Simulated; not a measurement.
# Gd2Ir2Si2, a composed functional: a self-consistent calculation at fixed positions

Program: an electronic-structure code (development build), plane waves with its own PAW datasets. The cell is a known structure type with other elements put in, then strained and with its atoms displaced. It was generated, and needn't be a real material.

## Input

Lengths are in Å, energies in eV and positions fractional. Keys for the starting density, mixing and convergence are left out.

```yaml
crystal:
  lattice:
    - [4.100638, -0.000156, -2.2e-05]
    - [-0.000156, 4.099877, 3.5e-05]
    - [-3.9e-05, 6.3e-05, 7.309925]
  atoms:
    - { symbol: Gd, position: [0.257599, 0.270178, 0.618861] }
    - { symbol: Gd, position: [0.723913, 0.726897, 0.356819] }
    - { symbol: Ir, position: [0.709173, 0.261256, 0.972616] }
    - { symbol: Ir, position: [0.203511, 0.799559, 0.025513] }
    - { symbol: Si, position: [0.253348, 0.253854, 0.21298] }
    - { symbol: Si, position: [0.770208, 0.816316, 0.781332] }
kpoints:
  mp_grid: { grid: [5, 5, 3], shift: [0.5, 0.5, 0.5] }
magnetization:
  spin_polarized: false
scf:
  occupations: { method: fermi_dirac }
  lower_state_search: "off"
hamiltonian:
  pseudopotentials: { kind: paw }
  xc: { exchange: { b88: 0.26, slater: 0.74 }, correlation: pbesol }
basis:
  ecutwfc: 420
```

## Result

- Free energy: -42884.5729 eV per cell, -7147.4288 eV per atom (its zero depends on the PAW datasets)
- Energy extrapolated to zero smearing: -42883.7513 eV per cell
- Valence electrons: 78
- k-points at the start of the run: 38
- Spin: not polarised

Electrons near each atom are the smooth valence density's integral over a sphere (radii in Å: Gd 1.40, Ir 1.40, Si 1.40). The spheres may overlap, only waves up to 11 Å⁻¹ are summed, and the values aren't ionic charges.

| Atom | Electrons |
|---|---|
| Gd 1 | 15.86 |
| Gd 2 | 15.87 |
| Ir 3 | 15.95 |
| Ir 4 | 15.97 |
| Si 5 | 3.59 |
| Si 6 | 3.54 |

Long-wave Fourier components of the smooth valence density, as its integral over the cell times exp(-iG·r), in electrons:

| h k l | d, Å | Re | Im |
|---|---|---|---|
| 0 0 1 | 7.310 | 10.0 | -1.48 |
| 1 0 0 | 4.101 | -2.12 | -0.06 |
| 0 1 0 | 4.100 | 0.25 | -0.80 |
| 0 0 2 | 3.655 | 17.2 | -0.12 |
| 1 0 -1 | 3.576 | -8.51 | 1.12 |
| 1 0 1 | 3.576 | 12.7 | 1.81 |
| 0 1 1 | 3.576 | 23.2 | 1.10 |
| 0 1 -1 | 3.576 | -13.1 | 0.45 |
| 1 -1 0 | 2.899 | 5.28 | -7.28 |
| 1 1 0 | 2.899 | -2.50 | 0.87 |
| 1 0 -2 | 2.728 | 25.7 | -0.24 |
| 1 0 2 | 2.728 | -24.5 | -5.53 |
| 0 1 2 | 2.728 | -11.5 | -4.33 |
| 0 1 -2 | 2.728 | 15.6 | -2.02 |

This state isn't known to be the ground state.
